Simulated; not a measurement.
# Sn8Na2Ti3, a composed functional: a self-consistent calculation at fixed positions

Program: an electronic-structure code (development build), plane waves with its own PAW datasets. The cell is a known structure type with other elements put in, at an estimated volume. It was generated, and needn't be a real material.

## Input

Lengths are in Å, energies in eV and positions fractional. Keys for the starting density, mixing and convergence are left out.

```yaml
crystal:
  lattice:
    - [3.724043, 6.450232, 0.0]
    - [-3.724043, 6.450232, 0.0]
    - [0.0, -4.300155, 6.586835]
  atoms:
    - { symbol: Sn, position: [0.10064, 0.57897, 0.78025] }
    - { symbol: Sn, position: [0.10064, 0.10064, 0.78025] }
    - { symbol: Sn, position: [0.57897, 0.10064, 0.78025] }
    - { symbol: Sn, position: [0.89936, 0.42103, 0.21975] }
    - { symbol: Sn, position: [0.42103, 0.89936, 0.21975] }
    - { symbol: Sn, position: [0.89936, 0.89936, 0.21975] }
    - { symbol: Na, position: [0.15772, 0.15772, 0.47316] }
    - { symbol: Na, position: [0.84228, 0.84228, 0.52684] }
    - { symbol: Sn, position: [0.40525, 0.40525, 0.21575] }
    - { symbol: Sn, position: [0.59475, 0.59475, 0.78425] }
    - { symbol: Ti, position: [0.5, 0.5, 0.0] }
    - { symbol: Ti, position: [0.0, 0.5, 0.0] }
    - { symbol: Ti, position: [0.5, 0.0, 0.0] }
kpoints:
  mp_grid: { grid: [3, 3, 3], shift: [0.0, 0.0, 0.0] }
magnetization:
  spin_polarized: false
scf:
  occupations: { method: cold, width: 0.028 }
  lower_state_search: "off"
hamiltonian:
  pseudopotentials: { kind: paw }
  xc: { exchange: { rpw86: 0.75, b88: 0.25 }, correlation: lyp }
basis:
  ecutwfc: 420
```

## Result

- Free energy: -59033.6649 eV per cell, -4541.0511 eV per atom (its zero depends on the PAW datasets)
- Energy extrapolated to zero smearing: -59033.6640 eV per cell
- Valence electrons: 166
- k-points at the start of the run: 6
- Spin: not polarised

Electrons near each atom are the smooth valence density's integral over a sphere (radii in Å: Sn 1.40, Na 1.40, Ti 1.40). The spheres may overlap, only waves up to 11 Å⁻¹ are summed, and the values aren't ionic charges.

| Atom | Electrons |
|---|---|
| Sn 1 | 12.44 |
| Sn 2 | 12.44 |
| Sn 3 | 12.44 |
| Sn 4 | 12.44 |
| Sn 5 | 12.44 |
| Sn 6 | 12.44 |
| Na 7 | 8.56 |
| Na 8 | 8.56 |
| Sn 9 | 12.45 |
| Sn 10 | 12.45 |
| Ti 11 | 11.43 |
| Ti 12 | 11.43 |
| Ti 13 | 11.43 |

Long-wave Fourier components of the smooth valence density, as its integral over the cell times exp(-iG·r), in electrons:

| h k l | d, Å | Re | Im |
|---|---|---|---|
| 0 0 1 | 6.587 | 34.9 | 0.00 |
| 0 1 0 | 6.132 | -3.86 | 0.00 |
| 1 0 0 | 6.132 | -3.86 | 0.00 |
| 1 1 -1 | 6.132 | -3.86 | 0.00 |
| 0 1 -1 | 5.401 | -20.7 | 0.00 |
| 1 0 -1 | 5.401 | -20.7 | 0.00 |
| 1 1 0 | 5.401 | -20.7 | 0.00 |
| 0 1 1 | 3.922 | -16.7 | 0.00 |
| 1 0 1 | 3.922 | -16.7 | 0.00 |
| 1 1 -2 | 3.922 | -16.7 | 0.00 |
| 1 -1 0 | 3.724 | 5.96 | 0.00 |
| 1 2 -1 | 3.724 | 5.96 | 0.00 |
| 2 1 -1 | 3.724 | 5.96 | 0.00 |
| 0 1 -2 | 3.370 | -3.98 | 0.00 |

This state isn't known to be the ground state.
